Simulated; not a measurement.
# O8B4Cl2Ba2, r2SCAN: a self-consistent calculation at fixed positions

Program: an electronic-structure code (development build), plane waves with its own PAW datasets. The cell is a known structure type with other elements put in, at an estimated volume. It was generated, and needn't be a real material.

## Input

Lengths are in Å, energies in eV and positions fractional. Keys for the starting density, mixing and convergence are left out.

```yaml
crystal:
  lattice:
    - [4.346522, 0.0, 0.0]
    - [2.087669, 6.467032, 0.0]
    - [0.111824, 1.181254, 8.324525]
  atoms:
    - { symbol: O, position: [0.5232, 0.6249, 0.1813] }
    - { symbol: O, position: [0.4768, 0.3751, 0.8187] }
    - { symbol: B, position: [0.4369, 0.4376, 0.1923] }
    - { symbol: B, position: [0.5631, 0.5624, 0.8077] }
    - { symbol: O, position: [0.6348, 0.2359, 0.2072] }
    - { symbol: O, position: [0.3652, 0.7641, 0.7928] }
    - { symbol: B, position: [0.8375, 0.6491, 0.1466] }
    - { symbol: B, position: [0.1625, 0.3509, 0.8534] }
    - { symbol: O, position: [0.1009, 0.464, 0.1761] }
    - { symbol: O, position: [0.8991, 0.536, 0.8239] }
    - { symbol: O, position: [0.8383, 0.8465, 0.081] }
    - { symbol: O, position: [0.1617, 0.1535, 0.919] }
    - { symbol: Cl, position: [0.853, 0.79676, 0.45737] }
    - { symbol: Cl, position: [0.147, 0.20324, 0.54263] }
    - { symbol: Ba, position: [0.21524, 0.03111, 0.22261] }
    - { symbol: Ba, position: [0.78476, 0.96889, 0.77739] }
kpoints:
  mp_grid: { grid: [4, 3, 2], shift: [0.5, 0.0, 0.5] }
magnetization:
  spin_polarized: false
scf:
  occupations: { method: fermi_dirac }
  lower_state_search: "off"
hamiltonian:
  pseudopotentials: { kind: paw }
  xc: r2scan
basis:
  ecutwfc: 500
```

## Result

- Free energy: -19287.9199 eV per cell, -1205.4950 eV per atom (its zero depends on the PAW datasets)
- Energy extrapolated to zero smearing: -19287.7013 eV per cell
- Valence electrons: 94
- k-points at the start of the run: 12
- Spin: not polarised

Electrons near each atom are the smooth valence density's integral over a sphere (radii in Å: O 0.95, B 1.15, Cl 1.28, Ba 1.40). The spheres may overlap, only waves up to 11 Å⁻¹ are summed, and the values aren't ionic charges.

| Atom | Electrons |
|---|---|
| O 1 | 5.97 |
| O 2 | 5.97 |
| B 3 | 4.94 |
| B 4 | 4.94 |
| O 5 | 5.82 |
| O 6 | 5.82 |
| B 7 | 4.84 |
| B 8 | 4.84 |
| O 9 | 6.01 |
| O 10 | 6.01 |
| O 11 | 5.80 |
| O 12 | 5.80 |
| Cl 13 | 6.12 |
| Cl 14 | 6.12 |
| Ba 15 | 7.42 |
| Ba 16 | 7.42 |

Long-wave Fourier components of the smooth valence density, as its integral over the cell times exp(-iG·r), in electrons:

| h k l | d, Å | Re | Im |
|---|---|---|---|
| 0 0 1 | 8.325 | 18.8 | 0.00 |
| 0 1 0 | 6.403 | -0.17 | 0.00 |
| 0 1 1 | 5.459 | -5.97 | 0.00 |
| 0 1 -1 | 4.762 | -5.76 | 0.00 |
| 0 0 2 | 4.162 | -21.8 | 0.00 |
| 1 0 0 | 4.134 | 3.60 | 0.00 |
| 1 1 0 | 4.096 | -6.71 | 0.00 |
| 1 1 1 | 3.765 | 2.82 | 0.00 |
| 1 0 -1 | 3.749 | -3.66 | 0.00 |
| 0 1 2 | 3.738 | 10.7 | 0.00 |
| 1 0 1 | 3.658 | -1.28 | 0.00 |
| 1 1 -1 | 3.592 | -1.49 | 0.00 |
| 0 1 -2 | 3.285 | 6.54 | 0.00 |
| 0 2 0 | 3.201 | -2.46 | 0.00 |

This state isn't known to be the ground state.
